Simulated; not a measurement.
# Sr2Ni2O4, r2SCAN: a self-consistent calculation at fixed positions

Program: an electronic-structure code (development build), plane waves with its own PAW datasets. The cell matches entry 2002309 of the Crystallography Open Database, at 1.033 times its volume per atom.

## Input

Lengths are in Å, energies in eV and positions fractional. Keys for the starting density, mixing and convergence are left out.

```yaml
crystal:
  lattice:
    - [1.81014331, 8.27075252, 0.0]
    - [1.81014331, -8.27075252, 0.0]
    - [0.0, 0.0, -3.95795087]
  atoms:
    - { symbol: Sr, position: [0.331, 0.669, 0.75] }
    - { symbol: Sr, position: [0.669, 0.331, 0.25] }
    - { symbol: Ni, position: [0.061, 0.939, 0.75], spin: 2.0 }
    - { symbol: Ni, position: [0.939, 0.061, 0.25], spin: -2.0 }
    - { symbol: O, position: [0.945, 0.055, 0.75] }
    - { symbol: O, position: [0.055, 0.945, 0.25] }
    - { symbol: O, position: [0.181, 0.819, 0.75] }
    - { symbol: O, position: [0.819, 0.181, 0.25] }
kpoints:
  mp_grid: { grid: [5, 5, 5], shift: [0.0, 0.0, 0.0] }
magnetization:
  spin_polarized: true
scf:
  occupations: { method: methfessel_paxton, width: 0.1034 }
hamiltonian:
  pseudopotentials: { kind: paw }
  xc: r2scan
basis:
  ecutwfc: 500
```

## Result

- Free energy: -21080.6237 eV per cell, -2635.0780 eV per atom (its zero depends on the PAW datasets)
- Energy extrapolated to zero smearing: -21080.6237 eV per cell
- Valence electrons: 80
- k-points at the start of the run: 63 (the crystal's symmetry wasn't imposed)
- Spin: collinear, with every site's spin moment under 0.01 μB

Electrons near each atom are the smooth valence density's integral over a sphere (radii in Å: Sr 1.40, Ni 1.38, O 0.95). The spheres may overlap, only waves up to 11 Å⁻¹ are summed, and the values aren't ionic charges.

| Atom | Electrons |
|---|---|
| Sr 1 | 8.10 |
| Sr 2 | 8.10 |
| Ni 3 | 17.87 |
| Ni 4 | 17.87 |
| O 5 | 5.69 |
| O 6 | 5.69 |
| O 7 | 5.64 |
| O 8 | 5.64 |

Long-wave Fourier components of the smooth valence density, as its integral over the cell times exp(-iG·r), in electrons:

| h k l | d, Å | Re | Im |
|---|---|---|---|
| 1 -1 0 | 8.271 | 17.0 | 0.00 |
| 2 -2 0 | 4.135 | -4.31 | 0.00 |
| 1 -1 1 | 3.570 | 11.9 | 0.00 |
| 1 -1 -1 | 3.570 | -11.9 | 0.00 |
| 0 1 0 | 3.537 | 34.7 | 0.00 |
| 1 0 0 | 3.537 | 34.7 | 0.00 |
| 1 -2 0 | 3.026 | 16.1 | 0.00 |
| 2 -1 0 | 3.026 | 16.1 | 0.00 |
| 2 -2 1 | 2.859 | 16.9 | 0.00 |
| 2 -2 -1 | 2.859 | -16.9 | 0.00 |
| 3 -3 0 | 2.757 | -5.66 | 0.00 |
| 0 1 1 | 2.637 | -21.1 | 0.00 |
| 0 1 -1 | 2.637 | 21.1 | 0.00 |
| 1 0 1 | 2.637 | 21.1 | 0.00 |

This state isn't known to be the ground state.
